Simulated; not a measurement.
# Cl6Br2SbI3, a composed functional: a self-consistent calculation at fixed positions

Program: an electronic-structure code (development build), plane waves with its own PAW datasets. The cell is a known structure type with other elements put in, at an estimated volume, with no exact symmetry. It was generated, and needn't be a real material.

## Input

Lengths are in Å, energies in eV and positions fractional. Keys for the starting density, mixing and convergence are left out.

```yaml
crystal:
  lattice:
    - [6.85410474, -0.00509227, 6.613e-05]
    - [1.06479794, 6.85286103, -0.01127425]
    - [0.90918523, 0.11100529, 7.32729266]
  atoms:
    - { symbol: Cl, position: [0.720009, 0.68689, 0.444116] }
    - { symbol: Cl, position: [0.281196, 0.313758, 0.552378] }
    - { symbol: Cl, position: [0.84126, 0.226832, 0.493923] }
    - { symbol: Cl, position: [0.156138, 0.771781, 0.502701] }
    - { symbol: Br, position: [0.493982, 0.24024, 0.908819] }
    - { symbol: Br, position: [0.51796, 0.753928, 0.090802] }
    - { symbol: Sb, position: [0.008402, 0.503705, 0.502192] }
    - { symbol: I, position: [0.656023, 0.233911, 0.156519] }
    - { symbol: I, position: [0.338277, 0.769843, 0.82619] }
    - { symbol: I, position: [0.985721, 0.99461, 0.00421] }
    - { symbol: Cl, position: [0.104623, 0.48246, 0.206972] }
    - { symbol: Cl, position: [0.902214, 0.525444, 0.79818] }
kpoints:
  mp_grid: { grid: [3, 3, 3], shift: [0.0, 0.5, 0.5] }
magnetization:
  spin_polarized: true
scf:
  occupations: { method: fermi_dirac }
hamiltonian:
  pseudopotentials: { kind: paw }
  xc:
    exchange: { pbe: { weight: 1.0, kappa: 0.464, mu: 0.2606 } }
    correlation: { lda: 1.0 }
basis:
  ecutwfc: 420
```

## Result

- Free energy: -41613.0823 eV per cell, -3467.7569 eV per atom (its zero depends on the PAW datasets)
- Energy extrapolated to zero smearing: -41613.0823 eV per cell
- Valence electrons: 122
- k-points at the start of the run: 14
- Spin: collinear, with every site's spin moment under 0.01 μB

Electrons near each atom are the smooth valence density's integral over a sphere (radii in Å: Cl 1.28, Br 1.40, Sb 1.40, I 1.40). The spheres may overlap, only waves up to 11 Å⁻¹ are summed, and the values aren't ionic charges.

| Atom | Electrons |
|---|---|
| Cl 1 | 6.33 |
| Cl 2 | 6.38 |
| Cl 3 | 6.27 |
| Cl 4 | 6.34 |
| Br 5 | 6.27 |
| Br 6 | 6.11 |
| Sb 7 | 13.84 |
| I 8 | 15.21 |
| I 9 | 15.07 |
| I 10 | 15.09 |
| Cl 11 | 6.37 |
| Cl 12 | 6.36 |

Long-wave Fourier components of the smooth valence density, as its integral over the cell times exp(-iG·r), in electrons:

| h k l | d, Å | Re | Im |
|---|---|---|---|
| 0 0 1 | 7.327 | 6.90 | 0.31 |
| 0 1 0 | 6.853 | -9.26 | 1.11 |
| 1 0 0 | 6.725 | 14.4 | 0.70 |
| 1 0 1 | 5.279 | 1.98 | 2.89 |
| 1 1 0 | 5.206 | 13.1 | 3.34 |
| 0 1 1 | 5.039 | 10.7 | -0.88 |
| 0 1 -1 | 4.971 | 42.8 | -0.95 |
| 1 0 -1 | 4.683 | -32.1 | 3.22 |
| 1 -1 0 | 4.476 | -25.9 | 0.36 |
| 1 1 1 | 4.467 | 41.4 | 1.53 |
| 1 1 -1 | 4.052 | 16.8 | 1.29 |
| 1 -1 1 | 3.946 | 9.24 | -2.11 |
| 1 -1 -1 | 3.705 | 7.44 | 0.96 |
| 0 0 2 | 3.664 | 21.8 | -1.51 |

This state isn't known to be the ground state.
